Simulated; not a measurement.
# Pd2Tm, PBE: a self-consistent calculation at fixed positions

Program: an electronic-structure code (development build), plane waves with its own PAW datasets. The cell is a known structure type with other elements put in, then strained and with its atoms displaced. It was generated, and needn't be a real material.

## Input

Lengths are in Å, energies in eV and positions fractional. Keys for the starting density, mixing and convergence are left out.

```yaml
crystal:
  lattice:
    - [-0.000886, 3.531111, -0.015084]
    - [3.51024, -0.000886, -0.002366]
    - [1.757565, 1.783525, -4.367582]
  atoms:
    - { symbol: Pd, position: [0.354682, 0.40401, 0.35598] }
    - { symbol: Pd, position: [0.629785, 0.750161, 0.661463] }
    - { symbol: Tm, position: [0.967418, 0.046508, 0.993372] }
kpoints:
  mp_grid: { grid: [6, 6, 4], shift: [0.0, 0.0, 0.5] }
magnetization:
  spin_polarized: false
scf:
  occupations: { method: fermi_dirac }
  lower_state_search: "off"
hamiltonian:
  pseudopotentials: { kind: paw }
  xc: pbe
basis:
  ecutwfc: 420
```

## Result

- Free energy: -26858.5434 eV per cell, -8952.8478 eV per atom (its zero depends on the PAW datasets)
- Energy extrapolated to zero smearing: -26858.3145 eV per cell
- Valence electrons: 59
- k-points at the start of the run: 72
- Spin: not polarised

Electrons near each atom are the smooth valence density's integral over a sphere (radii in Å: Pd 1.40, Tm 1.40). The spheres may overlap, only waves up to 11 Å⁻¹ are summed, and the values aren't ionic charges.

| Atom | Electrons |
|---|---|
| Pd 1 | 17.36 |
| Pd 2 | 17.34 |
| Tm 3 | 21.07 |

Long-wave Fourier components of the smooth valence density, as its integral over the cell times exp(-iG·r), in electrons:

| h k l | d, Å | Re | Im |
|---|---|---|---|
| 0 0 1 | 4.359 | 2.06 | 1.70 |
| 1 0 1 | 3.283 | 9.81 | 4.08 |
| 1 0 0 | 3.263 | 0.02 | 2.57 |
| 0 1 1 | 3.258 | 6.19 | 1.77 |
| 0 1 0 | 3.255 | 5.57 | 0.63 |
| 1 -1 0 | 2.490 | 28.8 | 16.4 |
| 1 1 1 | 2.489 | 30.8 | -9.63 |
| 1 0 2 | 2.253 | 28.7 | 2.67 |
| 0 1 2 | 2.240 | 26.8 | -12.3 |
| 0 1 -1 | 2.237 | 27.7 | -11.3 |
| 1 0 -1 | 2.234 | 29.7 | 3.86 |
| 0 0 2 | 2.179 | 6.77 | 1.68 |
| 1 1 2 | 2.168 | 1.98 | 6.36 |
| 1 -1 1 | 2.167 | -0.13 | 0.78 |

This state isn't known to be the ground state.
